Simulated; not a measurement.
# F6MnRb2Na, r2SCAN: a self-consistent calculation at fixed positions

Program: an electronic-structure code (development build), plane waves with its own PAW datasets. The cell is a slab in vacuum. It was generated, and needn't be a real material.

## Input

Lengths are in Å, energies in eV and positions fractional. Keys for the starting density, mixing and convergence are left out.

```yaml
crystal:
  lattice:
    - [5.968776, 0.0, 0.0]
    - [3.028989, -5.389569, 0.0]
    - [0.0, 0.0, 13.422967]
  atoms:
    - { symbol: F, position: [0.184709, 0.734313, 0.039515] }
    - { symbol: F, position: [0.534329, 0.022874, 0.248434] }
    - { symbol: Mn, position: [0.697792, 0.719404, 0.335157], spin: 0.54 }
    - { symbol: Rb, position: [0.696926, 0.706819, 0.054095] }
    - { symbol: Rb, position: [0.027071, 0.045015, 0.240024] }
    - { symbol: F, position: [0.192468, 0.182205, 0.044182] }
    - { symbol: F, position: [0.982424, 0.564674, 0.24977] }
    - { symbol: F, position: [0.547101, 0.57397, 0.254057] }
    - { symbol: F, position: [0.744917, 0.181842, 0.035722] }
    - { symbol: Na, position: [0.366891, 0.378872, 0.148907] }
kpoints:
  mp_grid: { grid: [4, 4, 1], shift: [0.5, 0.0, 0.0] }
magnetization:
  spin_polarized: true
  magnetic_field: -7.12
scf:
  occupations: { method: fermi_dirac }
hamiltonian:
  pseudopotentials: { kind: paw }
  xc: r2scan
basis:
  ecutwfc: 500
```

## Result

- Free energy: -16811.6158 eV per cell, -1681.1616 eV per atom (its zero depends on the PAW datasets)
- Energy extrapolated to zero smearing: -16811.5617 eV per cell
- Valence electrons: 84
- k-points at the start of the run: 8
- Spin: collinear
- Total spin moment of the cell: about -4.0 μB

Electrons near each atom are the smooth valence density's integral over a sphere (radii in Å: F 0.96, Mn 1.40, Rb 1.40, Na 1.40). The spheres may overlap, only waves up to 11 Å⁻¹ are summed, and the values aren't ionic charges. The spin moments are the program's own, from other spheres that don't overlap.

| Atom | Electrons | Spin moment, μB |
|---|---|---|
| F 1 | 6.56 | 0.32 |
| F 2 | 6.71 | -0.06 |
| Mn 3 | 14.41 | -3.78 |
| Rb 4 | 7.44 | 0.00 |
| Rb 5 | 7.44 | 0.00 |
| F 6 | 6.55 | 0.35 |
| F 7 | 6.74 | -0.08 |
| F 8 | 6.74 | -0.08 |
| F 9 | 6.53 | 0.40 |
| Na 10 | 8.26 | 0.00 |

Long-wave Fourier components of the smooth valence density, as the integral over the cell of the density times exp(-iG·r), in electrons:

| h k l | d, Å | Re | Im |
|---|---|---|---|
| 0 0 1 | 13.423 | 27.0 | -56.9 |
| 0 0 2 | 6.712 | -13.0 | -11.2 |
| 0 1 0 | 5.390 | -4.11 | 10.8 |
| 1 1 0 | 5.240 | -11.4 | -3.92 |
| 1 0 0 | 5.203 | -6.44 | 9.64 |
| 0 1 1 | 5.002 | 11.4 | -3.76 |
| 0 1 -1 | 5.002 | -8.32 | -14.2 |
| 1 1 1 | 4.881 | 4.18 | 17.5 |
| 1 1 -1 | 4.881 | 10.7 | -6.08 |
| 1 0 1 | 4.852 | 11.0 | -2.15 |
| 1 0 -1 | 4.852 | -6.71 | -16.2 |
| 0 0 3 | 4.474 | 21.6 | 4.25 |
| 0 1 2 | 4.202 | -9.25 | -6.33 |
| 0 1 -2 | 4.202 | 19.6 | -7.94 |

This state isn't known to be the ground state.
